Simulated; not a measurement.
# In2ZnSe4, a composed functional: a self-consistent calculation at fixed positions

Program: an electronic-structure code (development build), plane waves with its own PAW datasets. The cell is a known structure type with other elements put in, at an estimated volume. It was generated, and needn't be a real material.

## Input

Lengths are in Å, energies in eV and positions fractional. Keys for the starting density, mixing and convergence are left out.

```yaml
crystal:
  lattice:
    - [0.0, 5.834553, 0.0]
    - [5.834553, 0.0, 0.0]
    - [2.917276, 2.917276, -5.832647]
  atoms:
    - { symbol: In, position: [0.5, 0.5, 0.0] }
    - { symbol: In, position: [0.75, 0.25, 0.5] }
    - { symbol: Zn, position: [0.0, 0.0, 0.0] }
    - { symbol: Se, position: [0.375, 0.375, 0.75] }
    - { symbol: Se, position: [0.625, 0.125, 0.25] }
    - { symbol: Se, position: [0.875, 0.875, 0.75] }
    - { symbol: Se, position: [0.125, 0.625, 0.25] }
kpoints:
  mp_grid: { grid: [4, 4, 3], shift: [0.0, 0.0, 0.0] }
magnetization:
  spin_polarized: false
scf:
  occupations: { method: fermi_dirac }
  lower_state_search: "off"
hamiltonian:
  pseudopotentials: { kind: paw }
  xc:
    exchange: { pbe: { weight: 1.0, kappa: 0.757, mu: 0.2687 } }
    correlation: pbesol
basis:
  ecutwfc: 420
```

## Result

- Free energy: -36635.9768 eV per cell, -5233.7110 eV per atom (its zero depends on the PAW datasets)
- Energy extrapolated to zero smearing: -36635.9766 eV per cell
- Valence electrons: 102
- k-points at the start of the run: 26
- Spin: not polarised

Electrons near each atom are the smooth valence density's integral over a sphere (radii in Å: In 1.40, Zn 1.40, Se 1.40). The spheres may overlap, only waves up to 11 Å⁻¹ are summed, and the values aren't ionic charges.

| Atom | Electrons |
|---|---|
| In 1 | 11.66 |
| In 2 | 11.68 |
| Zn 3 | 11.24 |
| Se 4 | 15.15 |
| Se 5 | 15.15 |
| Se 6 | 15.15 |
| Se 7 | 15.15 |

Long-wave Fourier components of the smooth valence density, as its integral over the cell times exp(-iG·r), in electrons:

| h k l | d, Å | Re | Im |
|---|---|---|---|
| 0 0 1 | 5.833 | 10.6 | 0.00 |
| 0 1 1 | 5.218 | -0.06 | 10.4 |
| 1 0 1 | 5.218 | -0.06 | -10.4 |
| 0 1 0 | 5.218 | -0.06 | -10.4 |
| 1 0 0 | 5.218 | -0.06 | 10.4 |
| 1 1 1 | 4.126 | 9.49 | 0.00 |
| 1 -1 0 | 4.126 | 9.49 | 0.00 |
| 1 1 0 | 3.368 | 25.4 | 46.9 |
| 1 1 2 | 3.368 | 25.4 | -46.9 |
| 1 -1 1 | 3.368 | 25.4 | 46.9 |
| 1 -1 -1 | 3.368 | 25.4 | -46.9 |
| 0 1 -1 | 3.236 | 0.76 | 7.84 |
| 1 0 -1 | 3.236 | 0.76 | -7.84 |
| 0 1 2 | 3.236 | 0.76 | -7.84 |

This state isn't known to be the ground state.
